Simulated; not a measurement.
# Ce3AlF6, a composed functional: a self-consistent calculation at fixed positions

Program: an electronic-structure code (development build), plane waves with its own PAW datasets. The cell is a known structure type with other elements put in, then strained and with its atoms displaced. It was generated, and needn't be a real material.

## Input

Lengths are in Å, energies in eV and positions fractional. Keys for the starting density, mixing and convergence are left out.

```yaml
crystal:
  lattice:
    - [-0.005277, 4.159854, 4.114459]
    - [4.240156, 0.010535, 4.098646]
    - [4.263159, 4.167044, -0.012468]
  atoms:
    - { symbol: Ce, position: [0.991864, 0.019623, 0.990148] }
    - { symbol: Ce, position: [0.250337, 0.242607, 0.257804] }
    - { symbol: Ce, position: [0.741109, 0.760771, 0.737247] }
    - { symbol: Al, position: [0.491437, 0.495828, 0.499669] }
    - { symbol: F, position: [0.280999, 0.292253, 0.716332] }
    - { symbol: F, position: [0.720906, 0.712731, 0.268286] }
    - { symbol: F, position: [0.693919, 0.297497, 0.299621] }
    - { symbol: F, position: [0.280157, 0.714731, 0.721048] }
    - { symbol: F, position: [0.27093, 0.712829, 0.289732] }
    - { symbol: F, position: [0.724862, 0.288005, 0.718641] }
kpoints:
  mp_grid: { grid: [4, 4, 4], shift: [0.5, 0.0, 0.5] }
magnetization:
  spin_polarized: false
scf:
  occupations: { method: fermi_dirac }
  lower_state_search: standard
hamiltonian:
  pseudopotentials: { kind: paw }
  xc: { exchange: r2scan, correlation: pbesol }
basis:
  ecutwfc: 500
```

## Result

- Free energy: -25216.5095 eV per cell, -2521.6509 eV per atom (its zero depends on the PAW datasets)
- Energy extrapolated to zero smearing: -25216.1353 eV per cell
- Valence electrons: 81
- k-points at the start of the run: 32
- Spin: not polarised

Electrons near each atom are the smooth valence density's integral over a sphere (radii in Å: Ce 1.40, Al 1.40, F 0.96). The spheres may overlap, only waves up to 11 Å⁻¹ are summed, and the values aren't ionic charges.

| Atom | Electrons |
|---|---|
| Ce 1 | 9.64 |
| Ce 2 | 9.47 |
| Ce 3 | 9.47 |
| Al 4 | 5.13 |
| F 5 | 6.88 |
| F 6 | 6.82 |
| F 7 | 6.86 |
| F 8 | 6.81 |
| F 9 | 6.84 |
| F 10 | 6.83 |

Long-wave Fourier components of the smooth valence density, as its integral over the cell times exp(-iG·r), in electrons:

| h k l | d, Å | Re | Im |
|---|---|---|---|
| 0 0 1 | 4.836 | -2.41 | 0.63 |
| 1 0 0 | 4.825 | -1.47 | 0.05 |
| 1 1 1 | 4.817 | -0.84 | -0.25 |
| 0 1 0 | 4.801 | -1.82 | -0.91 |
| 0 1 1 | 4.254 | 7.75 | 0.65 |
| 1 0 1 | 4.158 | 7.25 | 1.19 |
| 1 1 0 | 4.113 | 7.49 | 0.19 |
| 1 1 2 | 2.980 | 5.10 | 2.80 |
| 1 -1 0 | 2.967 | 5.45 | -0.04 |
| 1 0 -1 | 2.967 | 5.29 | -0.34 |
| 1 2 1 | 2.947 | 5.79 | -0.04 |
| 2 1 1 | 2.925 | 4.33 | 1.24 |
| 0 1 -1 | 2.923 | 4.75 | -0.34 |
| 0 1 2 | 2.559 | 7.55 | -1.18 |

This state isn't known to be the ground state.
